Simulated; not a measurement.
# As8Pr3Cd4, PBE: a self-consistent calculation at fixed positions

Program: an electronic-structure code (development build), plane waves with its own PAW datasets. The cell is a crystal's, with a point defect. It was generated, and needn't be a real material.

## Input

Lengths are in Å, energies in eV and positions fractional. Keys for the starting density, mixing and convergence are left out.

```yaml
crystal:
  lattice:
    - [21.570205, 0.189302, -0.004684]
    - [0.036082, 4.132077, 0.004217]
    - [-0.000906, 0.004282, 4.116121]
  atoms:
    - { symbol: As, position: [0.001737, 0.233035, 0.180956] }
    - { symbol: As, position: [0.495126, 0.753837, 0.677836] }
    - { symbol: As, position: [0.495263, 0.228259, 0.298232] }
    - { symbol: As, position: [0.003777, 0.771438, 0.791642] }
    - { symbol: Pr, position: [0.109618, 0.278232, 0.712848] }
    - { symbol: Pr, position: [0.379618, 0.718817, 0.214674] }
    - { symbol: Pr, position: [0.883811, 0.721653, 0.272087] }
    - { symbol: Cd, position: [0.246029, 0.241858, 0.206391] }
    - { symbol: Cd, position: [0.251538, 0.753111, 0.717441] }
    - { symbol: Cd, position: [0.749373, 0.245443, 0.256202] }
    - { symbol: Cd, position: [0.752964, 0.703506, 0.804789] }
    - { symbol: As, position: [0.338019, 0.24537, 0.699166] }
    - { symbol: As, position: [0.161731, 0.718373, 0.198015] }
    - { symbol: As, position: [0.835394, 0.234489, 0.764194] }
    - { symbol: As, position: [0.660812, 0.760437, 0.274035] }
kpoints:
  mp_grid: { grid: [1, 4, 5], shift: [0.5, 0.5, 0.5] }
magnetization:
  spin_polarized: false
scf:
  occupations: { method: fermi_dirac }
  lower_state_search: "off"
hamiltonian:
  pseudopotentials: { kind: paw }
  xc: pbe
basis:
  ecutwfc: 420
```

## Result

- Free energy: -92675.3515 eV per cell, -6178.3568 eV per atom (its zero depends on the PAW datasets)
- Energy extrapolated to zero smearing: -92674.6135 eV per cell
- Valence electrons: 239
- k-points at the start of the run: 10
- Spin: not polarised

Electrons near each atom are the smooth valence density's integral over a sphere (radii in Å: As 1.40, Pr 1.40, Cd 1.40). The spheres may overlap, only waves up to 11 Å⁻¹ are summed, and the values aren't ionic charges.

| Atom | Electrons |
|---|---|
| As 1 | 13.99 |
| As 2 | 13.86 |
| As 3 | 13.84 |
| As 4 | 13.99 |
| Pr 5 | 10.45 |
| Pr 6 | 10.44 |
| Pr 7 | 10.39 |
| Cd 8 | 18.88 |
| Cd 9 | 18.88 |
| Cd 10 | 18.88 |
| Cd 11 | 18.89 |
| As 12 | 14.09 |
| As 13 | 14.12 |
| As 14 | 14.18 |
| As 15 | 13.72 |

Long-wave Fourier components of the smooth valence density, as its integral over the cell times exp(-iG·r), in electrons:

| h k l | d, Å | Re | Im |
|---|---|---|---|
| 1 0 0 | 21.568 | 10.4 | -9.64 |
| 2 0 0 | 10.784 | -41.0 | 12.5 |
| 3 0 0 | 7.189 | -6.05 | -13.5 |
| 4 0 0 | 5.392 | 62.3 | 0.23 |
| 5 0 0 | 4.314 | -4.61 | -2.02 |
| 0 1 0 | 4.132 | -2.75 | 6.90 |
| 0 0 1 | 4.116 | 3.35 | -8.29 |
| 1 1 0 | 4.071 | -5.28 | -7.09 |
| 1 -1 0 | 4.045 | 2.53 | 5.13 |
| 1 0 -1 | 4.043 | 13.1 | -4.84 |
| 1 0 1 | 4.043 | 24.7 | 9.62 |
| 2 1 0 | 3.881 | 24.6 | 2.10 |
| 2 0 -1 | 3.846 | 13.2 | -2.99 |
| 2 0 1 | 3.845 | -26.0 | -2.37 |

This state isn't known to be the ground state.
